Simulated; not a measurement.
# S6Hg6Sb2, PBE: a self-consistent calculation at fixed positions

Program: an electronic-structure code (development build), plane waves with its own PAW datasets. The cell is a known structure type with other elements put in, at an estimated volume. It was generated, and needn't be a real material.

## Input

Lengths are in Å, energies in eV and positions fractional. Keys for the starting density, mixing and convergence are left out.

```yaml
crystal:
  lattice:
    - [5.611581, 0.0, 0.0]
    - [0.0, 9.997562, 0.0]
    - [-0.975224, 0.0, 6.826627]
  atoms:
    - { symbol: S, position: [0.6772, 0.25, 0.4384] }
    - { symbol: S, position: [0.3228, 0.75, 0.5616] }
    - { symbol: Hg, position: [0.7298, 0.5553, 0.329] }
    - { symbol: Hg, position: [0.2702, 0.0553, 0.671] }
    - { symbol: Hg, position: [0.2702, 0.4447, 0.671] }
    - { symbol: Hg, position: [0.7298, 0.9447, 0.329] }
    - { symbol: Sb, position: [0.396, 0.25, 0.254] }
    - { symbol: Sb, position: [0.604, 0.75, 0.746] }
    - { symbol: S, position: [0.2461, 0.0858, 0.1722] }
    - { symbol: S, position: [0.7539, 0.5858, 0.8278] }
    - { symbol: S, position: [0.7539, 0.9142, 0.8278] }
    - { symbol: S, position: [0.2461, 0.4142, 0.1722] }
    - { symbol: Hg, position: [0.8232, 0.25, 0.9746] }
    - { symbol: Hg, position: [0.1768, 0.75, 0.0254] }
kpoints:
  mp_grid: { grid: [3, 2, 3], shift: [0.5, 0.0, 0.0] }
magnetization:
  spin_polarized: false
scf:
  occupations: { method: fermi_dirac, width: 0.0376 }
  lower_state_search: "off"
hamiltonian:
  pseudopotentials: { kind: paw }
  xc: pbe
total_charge: -1
basis:
  ecutwfc: 420
```

## Result

- Free energy: -101234.7389 eV per cell, -7231.0528 eV per atom (its zero depends on the PAW datasets)
- Energy extrapolated to zero smearing: -101234.7216 eV per cell
- Valence electrons: 187
- k-points at the start of the run: 10
- Spin: not polarised

Electrons near each atom are the smooth valence density's integral over a sphere (radii in Å: S 1.32, Hg 1.40, Sb 1.40). The spheres may overlap, only waves up to 11 Å⁻¹ are summed, and the values aren't ionic charges.

| Atom | Electrons |
|---|---|
| S 1 | 5.94 |
| S 2 | 5.94 |
| Hg 3 | 18.49 |
| Hg 4 | 18.49 |
| Hg 5 | 18.49 |
| Hg 6 | 18.49 |
| Sb 7 | 15.04 |
| Sb 8 | 15.04 |
| S 9 | 5.92 |
| S 10 | 5.92 |
| S 11 | 5.92 |
| S 12 | 5.92 |
| Hg 13 | 18.53 |
| Hg 14 | 18.53 |

Long-wave Fourier components of the smooth valence density, as its integral over the cell times exp(-iG·r), in electrons:

| h k l | d, Å | Re | Im |
|---|---|---|---|
| 0 0 1 | 6.827 | 0.72 | 0.00 |
| 0 1 1 | 5.638 | -10.9 | 0.00 |
| 0 1 -1 | 5.638 | 10.9 | 0.00 |
| 1 0 0 | 5.555 | -16.9 | 0.00 |
| 0 2 0 | 4.999 | -6.43 | 0.00 |
| 1 1 0 | 4.856 | -8.13 | 0.00 |
| 1 -1 0 | 4.856 | 8.13 | 0.00 |
| 1 0 -1 | 4.642 | -3.36 | 0.00 |
| 1 1 -1 | 4.210 | 8.89 | 0.00 |
| 1 -1 -1 | 4.210 | -8.89 | 0.00 |
| 1 0 1 | 4.038 | 45.5 | 0.00 |
| 0 2 1 | 4.033 | -41.4 | 0.00 |
| 0 2 -1 | 4.033 | -41.4 | 0.00 |
| 1 1 1 | 3.744 | 43.3 | 0.00 |

This state isn't known to be the ground state.
